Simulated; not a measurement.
# O6Ti2SeTe, r2SCAN: a self-consistent calculation at fixed positions

Program: an electronic-structure code (development build), plane waves with its own PAW datasets. The cell is a crystal's, with a point defect. It was generated, and needn't be a real material.

## Input

Lengths are in Å, energies in eV and positions fractional. Keys for the starting density, mixing and convergence are left out.

```yaml
crystal:
  lattice:
    - [2.721665, 4.677534, -0.013692]
    - [-2.677772, 4.652192, 0.069299]
    - [-0.103143, -3.075665, 5.724883]
  atoms:
    - { symbol: O, position: [0.947291, 0.245841, 0.748184] }
    - { symbol: O, position: [0.554341, 0.948432, 0.754363] }
    - { symbol: O, position: [0.25188, 0.554024, 0.75088] }
    - { symbol: O, position: [0.048296, 0.741604, 0.251292] }
    - { symbol: O, position: [0.461054, 0.049291, 0.248202] }
    - { symbol: O, position: [0.746818, 0.446837, 0.244174] }
    - { symbol: Ti, position: [0.998695, 0.993344, 0.999517] }
    - { symbol: Ti, position: [0.49969, 0.498767, 0.494729] }
    - { symbol: Se, position: [0.257351, 0.241235, 0.745874] }
    - { symbol: Te, position: [0.749004, 0.748205, 0.246503] }
kpoints:
  mp_grid: { grid: [4, 4, 3], shift: [0.5, 0.0, 0.5] }
magnetization:
  spin_polarized: false
scf:
  occupations: { method: fermi_dirac }
  lower_state_search: "off"
hamiltonian:
  pseudopotentials: { kind: paw }
  xc: r2scan
total_charge: 2
basis:
  ecutwfc: 500
```

## Result

- Free energy: -20896.5233 eV per cell, -2089.6523 eV per atom (its zero depends on the PAW datasets)
- Energy extrapolated to zero smearing: -20896.2950 eV per cell
- Valence electrons: 90
- k-points at the start of the run: 24
- Spin: not polarised

Electrons near each atom are the smooth valence density's integral over a sphere (radii in Å: O 0.95, Ti 1.40, Se 1.40, Te 1.40). The spheres may overlap, only waves up to 11 Å⁻¹ are summed, and the values aren't ionic charges.

| Atom | Electrons |
|---|---|
| O 1 | 5.72 |
| O 2 | 5.82 |
| O 3 | 5.73 |
| O 4 | 6.01 |
| O 5 | 5.99 |
| O 6 | 5.95 |
| Ti 7 | 10.18 |
| Ti 8 | 10.18 |
| Se 9 | 17.45 |
| Te 10 | 17.21 |

Long-wave Fourier components of the smooth valence density, as its integral over the cell times exp(-iG·r), in electrons:

| h k l | d, Å | Re | Im |
|---|---|---|---|
| 0 0 1 | 5.741 | 0.26 | 0.46 |
| 0 1 0 | 4.529 | 0.49 | -0.64 |
| 1 0 0 | 4.503 | -0.90 | -0.35 |
| 1 1 -1 | 4.489 | -0.39 | 1.02 |
| 1 0 -1 | 4.156 | -10.9 | 0.90 |
| 1 1 0 | 4.122 | -10.2 | 0.77 |
| 0 1 -1 | 4.038 | -10.2 | -0.48 |
| 0 1 1 | 3.213 | 38.8 | 2.25 |
| 1 1 -2 | 3.145 | 38.8 | -1.15 |
| 1 0 1 | 3.140 | 38.4 | 0.76 |
| 0 0 2 | 2.870 | -31.2 | -0.59 |
| 1 0 -2 | 2.804 | 0.57 | 1.41 |
| 1 1 1 | 2.787 | 0.24 | -0.97 |
| 0 1 -2 | 2.726 | 0.16 | 1.55 |

This state isn't known to be the ground state.
